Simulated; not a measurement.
# Fe6Ge6Mg, a composed functional: a self-consistent calculation at fixed positions

Program: an electronic-structure code (development build), plane waves with its own PAW datasets. The cell is strained, with displaced atoms. It was generated, and needn't be a real material.

## Input

Lengths are in Å, energies in eV and positions fractional. Keys for the starting density, mixing and convergence are left out.

```yaml
crystal:
  lattice:
    - [2.537979, 4.403609, 0.004309]
    - [-2.56686, 4.420284, 0.009747]
    - [-0.008635, 0.012885, 8.045982]
  atoms:
    - { symbol: Fe, position: [0.475909, 0.530757, 0.235219] }
    - { symbol: Fe, position: [0.484213, 0.999956, 0.238233] }
    - { symbol: Fe, position: [0.024214, 0.475263, 0.233816] }
    - { symbol: Fe, position: [0.98336, 0.497393, 0.747816] }
    - { symbol: Fe, position: [0.474006, 0.997423, 0.75111] }
    - { symbol: Fe, position: [0.524912, 0.506163, 0.737838] }
    - { symbol: Ge, position: [0.332074, 0.32613, 0.007157] }
    - { symbol: Ge, position: [0.686127, 0.651021, 0.003866] }
    - { symbol: Mg, position: [0.016099, 0.991022, 0.994748] }
    - { symbol: Ge, position: [0.986703, 0.024701, 0.347336] }
    - { symbol: Ge, position: [0.017564, 0.990639, 0.646787] }
    - { symbol: Ge, position: [0.3335, 0.329564, 0.502025] }
    - { symbol: Ge, position: [0.652526, 0.647594, 0.488448] }
kpoints:
  mp_grid: { grid: [4, 4, 3], shift: [0.5, 0.0, 0.5] }
magnetization:
  spin_polarized: false
scf:
  occupations: { method: fermi_dirac }
  lower_state_search: "off"
hamiltonian:
  pseudopotentials: { kind: paw }
  xc: { exchange: r2scan, correlation: pbe }
basis:
  ecutwfc: 500
```

## Result

- Free energy: -54647.8315 eV per cell, -4203.6793 eV per atom (its zero depends on the PAW datasets)
- Energy extrapolated to zero smearing: -54647.5424 eV per cell
- Valence electrons: 190
- k-points at the start of the run: 24
- Spin: not polarised

Electrons near each atom are the smooth valence density's integral over a sphere (radii in Å: Fe 1.40, Ge 1.40, Mg 1.40). The spheres may overlap, only waves up to 11 Å⁻¹ are summed, and the values aren't ionic charges.

| Atom | Electrons |
|---|---|
| Fe 1 | 16.11 |
| Fe 2 | 16.10 |
| Fe 3 | 16.16 |
| Fe 4 | 16.04 |
| Fe 5 | 16.00 |
| Fe 6 | 16.07 |
| Ge 7 | 13.39 |
| Ge 8 | 13.40 |
| Mg 9 | 8.83 |
| Ge 10 | 13.06 |
| Ge 11 | 13.13 |
| Ge 12 | 13.15 |
| Ge 13 | 13.19 |

Long-wave Fourier components of the smooth valence density, as the integral over the cell of the density times exp(-iG·r), in electrons:

| h k l | d, Å | Re | Im |
|---|---|---|---|
| 0 0 1 | 8.046 | -3.31 | -1.54 |
| 0 1 0 | 4.431 | -20.2 | -1.36 |
| 1 1 0 | 4.412 | -17.7 | -11.8 |
| 1 0 0 | 4.406 | -18.3 | -5.24 |
| 0 0 2 | 4.023 | -32.8 | -9.24 |
| 0 1 1 | 3.887 | -6.37 | 1.57 |
| 0 1 -1 | 3.876 | -3.56 | 0.57 |
| 1 1 1 | 3.874 | -6.03 | 1.86 |
| 1 0 -1 | 3.865 | 0.99 | -1.12 |
| 1 0 1 | 3.864 | -7.29 | 0.78 |
| 1 1 -1 | 3.863 | -13.4 | 0.78 |
| 0 1 2 | 2.984 | 3.15 | 3.42 |
| 1 1 2 | 2.977 | 7.09 | 7.31 |
| 0 1 -2 | 2.974 | 2.56 | -6.67 |

This state isn't known to be the ground state. Spin polarisation was switched off, and a magnetic state may lie much lower.
